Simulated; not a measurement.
# Si2Li2Ga2Pt2Al4, PBE: a self-consistent calculation at fixed positions

Program: an electronic-structure code (development build), plane waves with its own PAW datasets. The cell is a stack of two films. It was generated, and needn't be a real material.

## Input

Lengths are in Å, energies in eV and positions fractional. Keys for the starting density, mixing and convergence are left out.

```yaml
crystal:
  lattice:
    - [4.33081, 0.01262, 0.010605]
    - [2.154476, -3.700001, 0.034729]
    - [0.036211, -0.116025, 14.850541]
  atoms:
    - { symbol: Si, position: [0.652208, 0.24355, 0.181162] }
    - { symbol: Si, position: [0.006259, 0.570171, 0.434356] }
    - { symbol: Li, position: [0.990277, 0.582831, 0.061206] }
    - { symbol: Li, position: [0.342227, 0.895775, 0.308654] }
    - { symbol: Ga, position: [0.314611, 0.925609, 0.124552] }
    - { symbol: Ga, position: [0.663969, 0.265196, 0.371859] }
    - { symbol: Pt, position: [0.196088, 0.648525, 0.728425] }
    - { symbol: Pt, position: [0.53859, 0.998482, 0.957346] }
    - { symbol: Al, position: [0.209059, 0.645433, 0.56079] }
    - { symbol: Al, position: [0.541968, 0.963441, 0.787331] }
    - { symbol: Al, position: [0.884941, 0.337418, 0.675091] }
    - { symbol: Al, position: [0.171853, 0.664361, 0.89826] }
kpoints:
  mp_grid: { grid: [5, 5, 2], shift: [0.0, 0.5, 0.0] }
magnetization:
  spin_polarized: false
scf:
  occupations: { method: fermi_dirac }
  lower_state_search: "off"
hamiltonian:
  pseudopotentials: { kind: paw }
  xc: pbe
basis:
  ecutwfc: 420
```

## Result

- Free energy: -36445.9063 eV per cell, -3037.1589 eV per atom (its zero depends on the PAW datasets)
- Energy extrapolated to zero smearing: -36445.8461 eV per cell
- Valence electrons: 88
- k-points at the start of the run: 26
- Spin: not polarised

Electrons near each atom are the smooth valence density's integral over a sphere (radii in Å: Si 1.40, Li 1.40, Ga 1.40, Pt 1.40, Al 1.40). The spheres may overlap, only waves up to 11 Å⁻¹ are summed, and the values aren't ionic charges.

| Atom | Electrons |
|---|---|
| Si 1 | 3.06 |
| Si 2 | 3.30 |
| Li 3 | 2.95 |
| Li 4 | 2.64 |
| Ga 5 | 12.03 |
| Ga 6 | 11.95 |
| Pt 7 | 17.25 |
| Pt 8 | 17.01 |
| Al 9 | 2.16 |
| Al 10 | 2.19 |
| Al 11 | 2.10 |
| Al 12 | 2.14 |

Long-wave Fourier components of the smooth valence density, as its integral over the cell times exp(-iG·r), in electrons:

| h k l | d, Å | Re | Im |
|---|---|---|---|
| 0 0 1 | 14.849 | 13.6 | 3.10 |
| 0 0 2 | 7.425 | -3.13 | 3.67 |
| 0 0 3 | 4.950 | 15.8 | -19.6 |
| 1 0 0 | 3.749 | -15.1 | -10.8 |
| 1 1 0 | 3.730 | 2.74 | 9.42 |
| 0 0 4 | 3.712 | -3.55 | 16.2 |
| 0 1 0 | 3.706 | 10.8 | 7.29 |
| 1 0 -1 | 3.638 | -22.1 | -14.5 |
| 1 0 1 | 3.632 | -1.34 | 1.43 |
| 1 1 1 | 3.628 | -34.2 | -10.6 |
| 0 1 1 | 3.609 | 5.93 | -1.71 |
| 1 1 -1 | 3.607 | -3.48 | -3.55 |
| 0 1 -1 | 3.582 | 33.6 | 18.2 |
| 1 0 -2 | 3.352 | 9.75 | 21.4 |

This state isn't known to be the ground state.
